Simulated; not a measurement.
# Pb2Tl4NiZrS8, RPBE: a self-consistent calculation at fixed positions

Program: an electronic-structure code (development build), plane waves with its own PAW datasets. The cell is a crystal's, with a point defect. It was generated, and needn't be a real material.

## Input

Lengths are in Å, energies in eV and positions fractional. Keys for the starting density, mixing and convergence are left out.

```yaml
crystal:
  lattice:
    - [-0.096636, 8.051241, -0.009487]
    - [7.809845, -4.116532, -0.370771]
    - [2.528123, -0.018613, -6.562185]
  atoms:
    - { symbol: Pb, position: [0.627202, 0.014961, 0.743591] }
    - { symbol: Pb, position: [0.395653, 0.018746, 0.229891] }
    - { symbol: Tl, position: [0.615824, 0.495739, 0.74657] }
    - { symbol: Tl, position: [0.106259, 0.488862, 0.722208] }
    - { symbol: Tl, position: [0.364166, 0.49537, 0.19144] }
    - { symbol: Tl, position: [0.855889, 0.494622, 0.260999] }
    - { symbol: Ni, position: [0.10416, 0.008411, 0.739174] }
    - { symbol: Zr, position: [0.870927, 0.987277, 0.248179] }
    - { symbol: S, position: [0.180362, 0.194261, 0.999979] }
    - { symbol: S, position: [0.012597, 0.810515, 0.47579] }
    - { symbol: S, position: [0.775249, 0.784488, 0.02623] }
    - { symbol: S, position: [0.998114, 0.193892, 0.496702] }
    - { symbol: S, position: [0.414128, 0.196875, 0.567042] }
    - { symbol: S, position: [0.250193, 0.783054, 0.962167] }
    - { symbol: S, position: [0.570869, 0.785888, 0.482108] }
    - { symbol: S, position: [0.763351, 0.205018, 0.043792] }
kpoints:
  mp_grid: { grid: [3, 3, 3], shift: [0.0, 0.0, 0.5] }
magnetization:
  spin_polarized: false
scf:
  occupations: { method: fermi_dirac }
  lower_state_search: "off"
hamiltonian:
  pseudopotentials: { kind: paw }
  xc: rpbe
basis:
  ecutwfc: 420
```

## Result

- Free energy: -86966.6140 eV per cell, -5435.4134 eV per atom (its zero depends on the PAW datasets)
- Energy extrapolated to zero smearing: -86966.4685 eV per cell
- Valence electrons: 158
- k-points at the start of the run: 14
- Spin: not polarised

Electrons near each atom are the smooth valence density's integral over a sphere (radii in Å: Pb 1.40, Tl 1.40, Ni 1.38, Zr 1.40, S 1.32). The spheres may overlap, only waves up to 11 Å⁻¹ are summed, and the values aren't ionic charges.

| Atom | Electrons |
|---|---|
| Pb 1 | 11.88 |
| Pb 2 | 11.86 |
| Tl 3 | 11.20 |
| Tl 4 | 11.17 |
| Tl 5 | 11.15 |
| Tl 6 | 11.16 |
| Ni 7 | 17.23 |
| Zr 8 | 10.16 |
| S 9 | 5.32 |
| S 10 | 5.29 |
| S 11 | 5.26 |
| S 12 | 5.25 |
| S 13 | 5.22 |
| S 14 | 5.16 |
| S 15 | 5.40 |
| S 16 | 5.40 |

Long-wave Fourier components of the smooth valence density, as its integral over the cell times exp(-iG·r), in electrons:

| h k l | d, Å | Re | Im |
|---|---|---|---|
| 0 1 0 | 7.106 | 18.1 | -4.00 |
| 1 -1 0 | 7.075 | 9.87 | -2.37 |
| 1 0 0 | 6.935 | 7.10 | -1.12 |
| 0 0 1 | 6.432 | 1.14 | 7.08 |
| 0 1 1 | 6.168 | 1.09 | 6.00 |
| 1 -1 -1 | 5.310 | -4.06 | -2.72 |
| 1 0 1 | 5.273 | 2.42 | 3.49 |
| 1 -1 1 | 4.351 | 1.17 | 8.07 |
| 1 0 -1 | 4.305 | -9.90 | -7.63 |
| 1 -2 -1 | 4.204 | -6.11 | -7.60 |
| 1 1 1 | 4.128 | 8.58 | 9.04 |
| 1 -2 0 | 4.125 | 4.75 | -4.96 |
| 1 1 0 | 4.042 | 1.04 | -4.36 |
| 0 1 -1 | 4.027 | -4.44 | -7.07 |

This state isn't known to be the ground state.
